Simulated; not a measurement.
# Co2Sr2S4, a composed functional: a self-consistent calculation at fixed positions

Program: an electronic-structure code (development build), plane waves with its own PAW datasets. The cell is a known structure type with other elements put in, at an estimated volume. It was generated, and needn't be a real material.

## Input

Lengths are in Å, energies in eV and positions fractional. Keys for the starting density, mixing and convergence are left out.

```yaml
crystal:
  lattice:
    - [3.4122836, 5.43838699, 0.0]
    - [3.4122836, -5.43838699, 0.0]
    - [2.06951023, 0.0, -4.80534715]
  atoms:
    - { symbol: Co, position: [0.999, 0.001, 0.75] }
    - { symbol: Co, position: [0.001, 0.999, 0.25] }
    - { symbol: Sr, position: [0.35, 0.65, 0.75] }
    - { symbol: Sr, position: [0.65, 0.35, 0.25] }
    - { symbol: S, position: [0.313, 0.083, 0.878] }
    - { symbol: S, position: [0.917, 0.687, 0.622] }
    - { symbol: S, position: [0.687, 0.917, 0.122] }
    - { symbol: S, position: [0.083, 0.313, 0.378] }
kpoints:
  mp_grid: { grid: [4, 4, 4], shift: [0.5, 0.5, 0.5] }
magnetization:
  spin_polarized: false
scf:
  occupations: { method: methfessel_paxton, width: 0.0123 }
  lower_state_search: "off"
hamiltonian:
  pseudopotentials: { kind: paw }
  xc:
    exchange: { pbe: { weight: 1.0, kappa: 1.177, mu: 0.2601 } }
    correlation: pbesol
basis:
  ecutwfc: 420
```

## Result

- Free energy: -21132.1141 eV per cell, -2641.5143 eV per atom (its zero depends on the PAW datasets)
- Energy extrapolated to zero smearing: -21132.1142 eV per cell
- Valence electrons: 78
- k-points at the start of the run: 20
- Spin: not polarised

Electrons near each atom are the smooth valence density's integral over a sphere (radii in Å: Co 1.39, Sr 1.40, S 1.32). The spheres may overlap, only waves up to 11 Å⁻¹ are summed, and the values aren't ionic charges.

| Atom | Electrons |
|---|---|
| Co 1 | 17.19 |
| Co 2 | 17.19 |
| Sr 3 | 7.99 |
| Sr 4 | 7.99 |
| S 5 | 5.49 |
| S 6 | 5.49 |
| S 7 | 5.49 |
| S 8 | 5.49 |

Long-wave Fourier components of the smooth valence density, as its integral over the cell times exp(-iG·r), in electrons:

| h k l | d, Å | Re | Im |
|---|---|---|---|
| 1 -1 0 | 5.438 | 28.4 | 0.00 |
| 0 1 0 | 5.431 | 26.5 | 0.00 |
| 1 0 0 | 5.431 | 26.5 | 0.00 |
| 0 1 1 | 4.430 | -5.21 | 0.00 |
| 1 0 1 | 4.430 | 5.21 | 0.00 |
| 1 -1 1 | 3.601 | -1.26 | 0.00 |
| 1 -1 -1 | 3.601 | 1.26 | 0.00 |
| 1 -2 0 | 3.138 | 32.8 | 0.00 |
| 2 -1 0 | 3.138 | 32.8 | 0.00 |
| 1 1 0 | 3.134 | 26.4 | 0.00 |
| 0 1 -1 | 3.109 | 14.4 | 0.00 |
| 1 0 -1 | 3.109 | -14.4 | 0.00 |
| 1 -2 -1 | 2.904 | 1.47 | 0.00 |
| 2 -1 1 | 2.904 | -1.47 | 0.00 |

This state isn't known to be the ground state.
